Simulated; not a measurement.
# Re2, PBE: a self-consistent calculation at fixed positions

Program: an electronic-structure code (development build), plane waves with its own PAW datasets. The cell is a known structure type with other elements put in, at an estimated volume. It was generated, and needn't be a real material.

## Input

Lengths are in Å, energies in eV and positions fractional. Keys for the starting density, mixing and convergence are left out.

```yaml
crystal:
  lattice:
    - [0.0, 2.68584942, 2.68584942]
    - [2.68584942, 0.0, 2.68584942]
    - [2.68584942, 2.68584942, 0.0]
  atoms:
    - { symbol: Re, position: [0.125, 0.125, 0.125], spin: 2, spin_axis: [1.0, 0.0, 0.0] }
    - { symbol: Re, position: [0.875, 0.875, 0.875], spin: 2, spin_axis: [1.0, 0.0, 0.0] }
kpoints:
  mp_grid: { grid: [6, 6, 6], shift: [0.0, 0.0, 0.0] }
magnetization:
  noncollinear: true
  spin_orbit: false
  spin_spiral: { q: [0.5, 0.0, 0.0] }
scf:
  occupations: { method: fermi_dirac }
hamiltonian:
  pseudopotentials: { kind: paw }
  xc: pbe
basis:
  ecutwfc: 420
```

## Result

- Free energy: -21732.2877 eV per cell, -10866.1439 eV per atom (its zero depends on the PAW datasets)
- Energy extrapolated to zero smearing: -21732.2651 eV per cell
- Valence electrons: 30
- k-points at the start of the run: 32
- Spin: spinor wavefunctions, with every site's spin moment under 0.01 μB

Electrons near each atom are the smooth valence density's integral over a sphere (radii in Å: Re 1.40). The spheres may overlap, only waves up to 11 Å⁻¹ are summed, and the values aren't ionic charges.

| Atom | Electrons |
|---|---|
| Re 1 | 14.47 |
| Re 2 | 14.47 |

Long-wave Fourier components of the smooth valence density, as its integral over the cell times exp(-iG·r), in electrons:

| h k l | d, Å | Re | Im |
|---|---|---|---|
| 0 0 1 | 3.101 | 12.1 | 0.00 |
| 0 1 0 | 3.101 | 12.1 | 0.00 |
| 1 0 0 | 3.101 | 12.1 | 0.00 |
| 1 1 1 | 3.101 | -12.1 | 0.00 |
| 0 1 -1 | 1.899 | 8.31 | 0.00 |
| 1 0 -1 | 1.899 | 8.30 | 0.00 |
| 1 1 2 | 1.899 | -8.31 | 0.00 |
| 1 2 1 | 1.899 | -8.31 | 0.00 |
| 1 -1 0 | 1.899 | 8.30 | 0.00 |
| 2 1 1 | 1.899 | -8.30 | 0.00 |
| 0 1 2 | 1.620 | -3.90 | 0.00 |
| 0 2 1 | 1.620 | -3.90 | 0.00 |
| 1 0 2 | 1.620 | -3.90 | 0.00 |
| 1 1 -1 | 1.620 | 3.90 | 0.00 |

This state isn't known to be the ground state.
